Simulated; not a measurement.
# BaSnAg2Se4, a composed functional: a self-consistent calculation at fixed positions

Program: an electronic-structure code (development build), plane waves with its own PAW datasets. The cell is a slab in vacuum. It was generated, and needn't be a real material.

## Input

Lengths are in Å, energies in eV and positions fractional. Keys for the starting density, mixing and convergence are left out.

```yaml
crystal:
  lattice:
    - [6.478011, 0.0, 0.0]
    - [-1.242075, 6.573241, 0.0]
    - [0.0, 0.0, 16.514381]
  atoms:
    - { symbol: Ba, position: [0.864647, 0.094714, 0.0674] }
    - { symbol: Sn, position: [0.38368, 0.611332, 0.060986] }
    - { symbol: Ag, position: [0.354654, 0.050261, 0.213952] }
    - { symbol: Ag, position: [0.952164, 0.638218, 0.2207] }
    - { symbol: Se, position: [0.228426, 0.424699, 0.188149] }
    - { symbol: Se, position: [0.761365, 0.909279, 0.249854] }
    - { symbol: Se, position: [0.365932, 0.9577, 0.060983] }
    - { symbol: Se, position: [0.773355, 0.563824, 0.059025] }
kpoints:
  mp_grid: { grid: [3, 3, 1], shift: [0.0, 0.0, 0.0] }
magnetization:
  spin_polarized: false
scf:
  occupations: { method: fermi_dirac, width: 0.0301 }
  lower_state_search: "off"
hamiltonian:
  pseudopotentials: { kind: paw }
  xc: { exchange: { b88: 0.71, rpw86: 0.29 }, correlation: lyp }
basis:
  ecutwfc: 420
```

## Result

- Free energy: -49204.5478 eV per cell, -6150.5685 eV per atom (its zero depends on the PAW datasets)
- Energy extrapolated to zero smearing: -49204.5464 eV per cell
- Valence electrons: 126
- k-points at the start of the run: 5
- Spin: not polarised

Electrons near each atom are the smooth valence density's integral over a sphere (radii in Å: Ba 1.40, Sn 1.40, Ag 1.40, Se 1.40). The spheres may overlap, only waves up to 11 Å⁻¹ are summed, and the values aren't ionic charges.

| Atom | Electrons |
|---|---|
| Ba 1 | 7.32 |
| Sn 2 | 12.35 |
| Ag 3 | 17.86 |
| Ag 4 | 18.03 |
| Se 5 | 14.99 |
| Se 6 | 14.91 |
| Se 7 | 15.17 |
| Se 8 | 14.95 |

Long-wave Fourier components of the smooth valence density, as its integral over the cell times exp(-iG·r), in electrons:

| h k l | d, Å | Re | Im |
|---|---|---|---|
| 0 0 1 | 16.514 | 64.2 | -87.7 |
| 0 0 2 | 8.257 | -21.9 | -60.6 |
| 0 1 0 | 6.573 | 2.13 | 22.3 |
| 1 0 0 | 6.365 | -2.78 | -7.14 |
| 0 1 1 | 6.107 | 8.27 | 6.14 |
| 0 1 -1 | 6.107 | -19.8 | 15.7 |
| 1 0 1 | 5.939 | -15.8 | -11.1 |
| 1 0 -1 | 5.939 | -3.07 | -2.07 |
| 0 0 3 | 5.505 | -13.4 | 4.07 |
| 0 1 2 | 5.143 | -3.25 | 6.18 |
| 0 1 -2 | 5.143 | -15.7 | -7.42 |
| 1 -1 0 | 5.067 | -4.62 | -9.71 |
| 1 0 2 | 5.041 | -29.1 | 8.39 |
| 1 0 -2 | 5.041 | -3.33 | -1.53 |

This state isn't known to be the ground state.
